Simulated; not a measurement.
# Si2Pt2Sm, PBE +U: a self-consistent calculation at fixed positions

Program: an electronic-structure code (development build), plane waves with its own PAW datasets. The cell is a known structure type with other elements put in, then strained and with its atoms displaced. It was generated, and needn't be a real material.

## Input

Lengths are in Å, energies in eV and positions fractional. Keys for the starting density, mixing and convergence are left out.

```yaml
crystal:
  lattice:
    - [-0.015634, 4.191161, 0.053357]
    - [4.174927, -0.015634, -0.030927]
    - [2.115097, 2.026603, -4.775686]
  atoms:
    - { symbol: Si, position: [0.308863, 0.366702, 0.228286] }
    - { symbol: Si, position: [0.646149, 0.561284, 0.816814] }
    - { symbol: Pt, position: [0.688089, 0.262007, 0.47695] }
    - { symbol: Pt, position: [0.278802, 0.716003, 0.497531] }
    - { symbol: Sm, position: [0.013498, 0.952097, 0.018695], spin: 5.0 }
kpoints:
  mp_grid: { grid: [5, 5, 4], shift: [0.5, 0.0, 0.5] }
magnetization:
  spin_polarized: true
scf:
  occupations: { method: fermi_dirac }
hamiltonian:
  pseudopotentials: { kind: paw }
  xc: pbe
  hubbard:
    projectors: all-electron-ortho-atomic
    sites: [{ species: Sm, l: f, u_eff: 5.75 }]
basis:
  ecutwfc: 420
```

## Result

- Free energy: -34564.1339 eV per cell, -6912.8268 eV per atom (its zero depends on the PAW datasets)
- Energy extrapolated to zero smearing: -34564.0774 eV per cell
- Valence electrons: 60
- k-points at the start of the run: 50
- Spin: collinear
- Total spin moment of the cell: about 5.4 μB

Electrons near each atom are the smooth valence density's integral over a sphere (radii in Å: Si 1.40, Pt 1.40, Sm 1.40). The spheres may overlap, only waves up to 11 Å⁻¹ are summed, and the values aren't ionic charges. The spin moments are the program's own, from other spheres that don't overlap.

| Atom | Electrons | Spin moment, μB |
|---|---|---|
| Si 1 | 4.20 | -0.01 |
| Si 2 | 3.75 | -0.01 |
| Pt 3 | 17.26 | -0.01 |
| Pt 4 | 17.23 | -0.01 |
| Sm 5 | 13.82 | 5.28 |

Eigenvalues of the Hubbard occupation matrices (spin up; spin down):

- Sm 5 4f: 0.01 0.35 0.99 0.99 1.00 1.00 1.00; 0.00 0.00 0.00 0.00 0.00 0.01 0.01

Long-wave Fourier components of the smooth valence density, as its integral over the cell times exp(-iG·r), in electrons:

| h k l | d, Å | Re | Im |
|---|---|---|---|
| 0 0 1 | 4.785 | -15.6 | -3.99 |
| 1 0 0 | 3.875 | 1.47 | -1.96 |
| 0 1 1 | 3.847 | 9.65 | 2.02 |
| 0 1 0 | 3.806 | 3.40 | 2.21 |
| 1 0 1 | 3.803 | 15.6 | -0.50 |
| 1 -1 0 | 2.968 | -9.72 | -4.08 |
| 1 1 1 | 2.947 | -9.92 | -3.98 |
| 1 0 -1 | 2.570 | 12.0 | 0.52 |
| 1 -1 -1 | 2.555 | 23.9 | -2.68 |
| 0 1 2 | 2.553 | 7.34 | 0.40 |
| 1 1 0 | 2.518 | 24.4 | 4.59 |
| 0 1 -1 | 2.517 | 10.5 | 2.92 |
| 1 0 2 | 2.508 | -0.38 | -4.09 |
| 1 1 2 | 2.501 | 24.0 | 5.55 |

This state isn't known to be the ground state. An open f shell has many self-consistent states, and a run often ends in a higher one.
